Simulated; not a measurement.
# YPb3, PBE: a self-consistent calculation at fixed positions

Program: an electronic-structure code (development build), plane waves with its own PAW datasets. The cell is strained, with displaced atoms. It was generated, and needn't be a real material.

## Input

Lengths are in Å, energies in eV and positions fractional. Keys for the starting density, mixing and convergence are left out.

```yaml
crystal:
  lattice:
    - [4.933562, -0.048095, 0.060642]
    - [-0.048095, 4.674803, -0.133601]
    - [0.060642, -0.133601, 4.799172]
  atoms:
    - { symbol: "Y", position: [0.034379, 0.002376, 0.028481] }
    - { symbol: Pb, position: [0.998625, 0.441676, 0.487727] }
    - { symbol: Pb, position: [0.459423, 0.001029, 0.503018] }
    - { symbol: Pb, position: [0.519096, 0.514557, 0.983292] }
kpoints:
  mp_grid: { grid: [4, 4, 4], shift: [0.5, 0.5, 0.5] }
magnetization:
  spin_polarized: false
scf:
  occupations: { method: fermi_dirac }
  lower_state_search: "off"
hamiltonian:
  pseudopotentials: { kind: paw }
  xc: pbe
basis:
  ecutwfc: 420
```

## Result

- Free energy: -39568.5902 eV per cell, -9892.1475 eV per atom (its zero depends on the PAW datasets)
- Energy extrapolated to zero smearing: -39568.5501 eV per cell
- Valence electrons: 53
- k-points at the start of the run: 32
- Spin: not polarised

Electrons near each atom are the smooth valence density's integral over a sphere (radii in Å: Y 1.40, Pb 1.40). The spheres may overlap, only waves up to 11 Å⁻¹ are summed, and the values aren't ionic charges.

| Atom | Electrons |
|---|---|
| Y 1 | 8.88 |
| Pb 2 | 12.13 |
| Pb 3 | 12.11 |
| Pb 4 | 12.08 |

Long-wave Fourier components of the smooth valence density, as its integral over the cell times exp(-iG·r), in electrons:

| h k l | d, Å | Re | Im |
|---|---|---|---|
| 1 0 0 | 4.932 | -2.61 | -3.06 |
| 0 0 1 | 4.792 | -3.01 | -0.91 |
| 0 1 0 | 4.669 | -2.10 | -3.00 |
| 1 0 1 | 3.479 | -3.26 | -0.98 |
| 0 1 -1 | 3.442 | -2.78 | 4.97 |
| 1 -1 0 | 3.423 | -1.85 | -0.67 |
| 1 0 -1 | 3.396 | -2.64 | 4.50 |
| 1 1 0 | 3.359 | -2.06 | -8.25 |
| 0 1 1 | 3.254 | -3.44 | 2.44 |
| 1 -1 1 | 2.865 | 25.4 | -1.59 |
| 1 1 -1 | 2.782 | 24.5 | 1.44 |
| 1 1 1 | 2.720 | 23.3 | 1.86 |
| 1 -1 -1 | 2.712 | 23.6 | -1.95 |
| 2 0 0 | 2.466 | 20.5 | -0.13 |

This state isn't known to be the ground state.
